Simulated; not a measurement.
# Ga2F6, LDA: a self-consistent calculation at fixed positions

Program: an electronic-structure code (development build), plane waves with its own PAW datasets. The cell is a known structure type with other elements put in, then strained and with its atoms displaced. It was generated, and needn't be a real material.

## Input

Lengths are in Å, energies in eV and positions fractional. Keys for the starting density, mixing and convergence are left out.

```yaml
crystal:
  lattice:
    - [5.105564, 0.007688, 0.017976]
    - [-2.546124, 4.43205, -0.010866]
    - [-2.534639, 1.472866, 4.518546]
  atoms:
    - { symbol: Ga, position: [0.009619, 0.001851, 0.001234] }
    - { symbol: Ga, position: [0.500129, 0.498592, 0.50105] }
    - { symbol: F, position: [0.861893, 0.756635, 0.750278] }
    - { symbol: F, position: [0.254813, 0.368302, 0.753098] }
    - { symbol: F, position: [0.635954, 0.137727, 0.74981] }
    - { symbol: F, position: [0.12965, 0.249568, 0.250665] }
    - { symbol: F, position: [0.752167, 0.640888, 0.260141] }
    - { symbol: F, position: [0.369201, 0.856673, 0.255773] }
kpoints:
  mp_grid: { grid: [4, 4, 4], shift: [0.5, 0.0, 0.0] }
magnetization:
  spin_polarized: false
scf:
  occupations: { method: methfessel_paxton, width: 0.023 }
  lower_state_search: "off"
hamiltonian:
  pseudopotentials: { kind: paw }
  xc: lda
basis:
  ecutwfc: 420
```

## Result

- Free energy: -12180.3406 eV per cell, -1522.5426 eV per atom (its zero depends on the PAW datasets)
- Energy extrapolated to zero smearing: -12180.3406 eV per cell
- Valence electrons: 68
- k-points at the start of the run: 32
- Spin: not polarised

Electrons near each atom are the smooth valence density's integral over a sphere (radii in Å: Ga 1.40, F 0.96). The spheres may overlap, only waves up to 11 Å⁻¹ are summed, and the values aren't ionic charges.

| Atom | Electrons |
|---|---|
| Ga 1 | 12.63 |
| Ga 2 | 12.81 |
| F 3 | 6.70 |
| F 4 | 6.70 |
| F 5 | 6.69 |
| F 6 | 6.69 |
| F 7 | 6.70 |
| F 8 | 6.70 |

Long-wave Fourier components of the smooth valence density, as its integral over the cell times exp(-iG·r), in electrons:

| h k l | d, Å | Re | Im |
|---|---|---|---|
| 0 0 1 | 4.528 | -0.54 | 0.00 |
| 1 0 0 | 4.220 | -0.16 | -0.24 |
| 0 1 0 | 4.218 | 0.02 | 0.16 |
| 1 -1 -1 | 4.194 | -0.58 | -0.38 |
| 1 -1 0 | 3.715 | 25.7 | 0.32 |
| 0 1 1 | 3.712 | 25.7 | -0.54 |
| 1 0 -1 | 3.701 | 25.4 | -0.42 |
| 1 0 1 | 2.703 | 11.9 | -1.21 |
| 0 1 -1 | 2.698 | 11.4 | -0.46 |
| 1 -1 -2 | 2.684 | 11.2 | -1.38 |
| 1 1 0 | 2.562 | 3.27 | -0.20 |
| 1 -2 -1 | 2.556 | 2.69 | -0.47 |
| 2 -1 -1 | 2.553 | 2.82 | -0.74 |
| 1 -1 1 | 2.321 | 0.42 | 0.13 |

This state isn't known to be the ground state.
